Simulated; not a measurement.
# Mo2C, r2SCAN: a self-consistent calculation at fixed positions

Program: an electronic-structure code (development build), plane waves with its own PAW datasets. The cell is a known structure type with other elements put in, then strained and with its atoms displaced. It was generated, and needn't be a real material.

## Input

Lengths are in Å, energies in eV and positions fractional. Keys for the starting density, mixing and convergence are left out.

```yaml
crystal:
  lattice:
    - [0.033204, 2.525358, 2.51327]
    - [2.598758, -0.015743, 2.562217]
    - [2.604157, 2.579704, -0.021143]
  atoms:
    - { symbol: Mo, position: [0.244392, 0.251497, 0.276658] }
    - { symbol: Mo, position: [0.778808, 0.722625, 0.753313] }
    - { symbol: C, position: [0.01145, 0.00455, 5.1e-05] }
kpoints:
  mp_grid: { grid: [6, 6, 6], shift: [0.5, 0.0, 0.5] }
magnetization:
  spin_polarized: false
scf:
  occupations: { method: fermi_dirac }
  lower_state_search: "off"
hamiltonian:
  pseudopotentials: { kind: paw }
  xc: r2scan
basis:
  ecutwfc: 500
```

## Result

- Free energy: -10184.2693 eV per cell, -3394.7564 eV per atom (its zero depends on the PAW datasets)
- Energy extrapolated to zero smearing: -10184.2239 eV per cell
- Valence electrons: 32
- k-points at the start of the run: 108
- Spin: not polarised

Electrons near each atom are the smooth valence density's integral over a sphere (radii in Å: Mo 1.40, C 1.06). The spheres may overlap, only waves up to 11 Å⁻¹ are summed, and the values aren't ionic charges.

| Atom | Electrons |
|---|---|
| Mo 1 | 13.49 |
| Mo 2 | 13.49 |
| C 3 | 4.14 |

Long-wave Fourier components of the smooth valence density, as its integral over the cell times exp(-iG·r), in electrons:

| h k l | d, Å | Re | Im |
|---|---|---|---|
| 0 0 1 | 2.992 | 1.22 | 0.11 |
| 0 1 0 | 2.984 | 0.94 | -0.18 |
| 1 1 1 | 2.959 | 3.21 | -0.31 |
| 1 0 0 | 2.908 | 3.95 | -0.29 |
| 0 1 1 | 2.584 | -10.9 | 0.11 |
| 1 0 1 | 2.559 | -10.8 | 2.02 |
| 1 1 0 | 2.547 | -10.9 | -0.32 |
| 1 1 2 | 1.833 | 8.08 | -1.39 |
| 0 1 -1 | 1.831 | 8.15 | 1.23 |
| 1 2 1 | 1.825 | 8.09 | -0.17 |
| 1 -1 0 | 1.805 | 7.74 | -1.09 |
| 1 0 -1 | 1.804 | 7.82 | 0.07 |
| 2 1 1 | 1.781 | 7.59 | -1.23 |
| 1 2 2 | 1.562 | -0.57 | 0.04 |

This state isn't known to be the ground state.
